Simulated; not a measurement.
# La5Sr, PBE: a self-consistent calculation at fixed positions

Program: an electronic-structure code (development build), plane waves with its own PAW datasets. The cell is a known structure type with other elements put in, at an estimated volume. It was generated, and needn't be a real material.

## Input

Lengths are in Å, energies in eV and positions fractional. Keys for the starting density, mixing and convergence are left out.

```yaml
crystal:
  lattice:
    - [3.225924, 5.587459, 0.0]
    - [-3.225924, 5.587459, 0.0]
    - [0.0, 0.0, 5.15014]
  atoms:
    - { symbol: La, position: [0.3333, 0.3334, 0.0] }
    - { symbol: La, position: [0.6666, 0.6667, 0.0] }
    - { symbol: Sr, position: [0.0, 0.0, 0.0] }
    - { symbol: La, position: [0.5, 0.5, 0.5] }
    - { symbol: La, position: [0.5, 0.0, 0.5] }
    - { symbol: La, position: [0.0, 0.5, 0.5] }
kpoints:
  mp_grid: { grid: [3, 3, 4], shift: [0.0, 0.0, 0.0] }
magnetization:
  spin_polarized: false
scf:
  occupations: { method: cold, width: 0.0209 }
  lower_state_search: "off"
hamiltonian:
  pseudopotentials: { kind: paw }
  xc: pbe
basis:
  ecutwfc: 420
```

## Result

- Free energy: -34791.3722 eV per cell, -5798.5620 eV per atom (its zero depends on the PAW datasets)
- Energy extrapolated to zero smearing: -34791.3711 eV per cell
- Valence electrons: 65
- k-points at the start of the run: 12
- Spin: not polarised

Electrons near each atom are the smooth valence density's integral over a sphere (radii in Å: La 1.40, Sr 1.40). The spheres may overlap, only waves up to 11 Å⁻¹ are summed, and the values aren't ionic charges.

| Atom | Electrons |
|---|---|
| La 1 | 8.57 |
| La 2 | 8.57 |
| Sr 3 | 8.05 |
| La 4 | 8.58 |
| La 5 | 8.58 |
| La 6 | 8.58 |

Long-wave Fourier components of the smooth valence density, as its integral over the cell times exp(-iG·r), in electrons:

| h k l | d, Å | Re | Im |
|---|---|---|---|
| 0 1 0 | 5.588 | -8.41 | 0.00 |
| 1 0 0 | 5.588 | -8.41 | 0.00 |
| 1 1 0 | 5.588 | -8.40 | 0.00 |
| 0 0 1 | 5.150 | -0.30 | 0.00 |
| 0 1 1 | 3.787 | 5.84 | 0.00 |
| 0 1 -1 | 3.787 | 5.84 | 0.00 |
| 1 0 1 | 3.787 | 5.84 | 0.00 |
| 1 0 -1 | 3.787 | 5.84 | 0.00 |
| 1 1 1 | 3.787 | 5.84 | 0.00 |
| 1 1 -1 | 3.787 | 5.84 | 0.00 |
| 1 -1 0 | 3.226 | 9.69 | 0.01 |
| 1 2 0 | 3.226 | 9.69 | 0.00 |
| 2 1 0 | 3.226 | 9.69 | 0.00 |
| 0 2 0 | 2.794 | 11.2 | 0.00 |

This state isn't known to be the ground state.
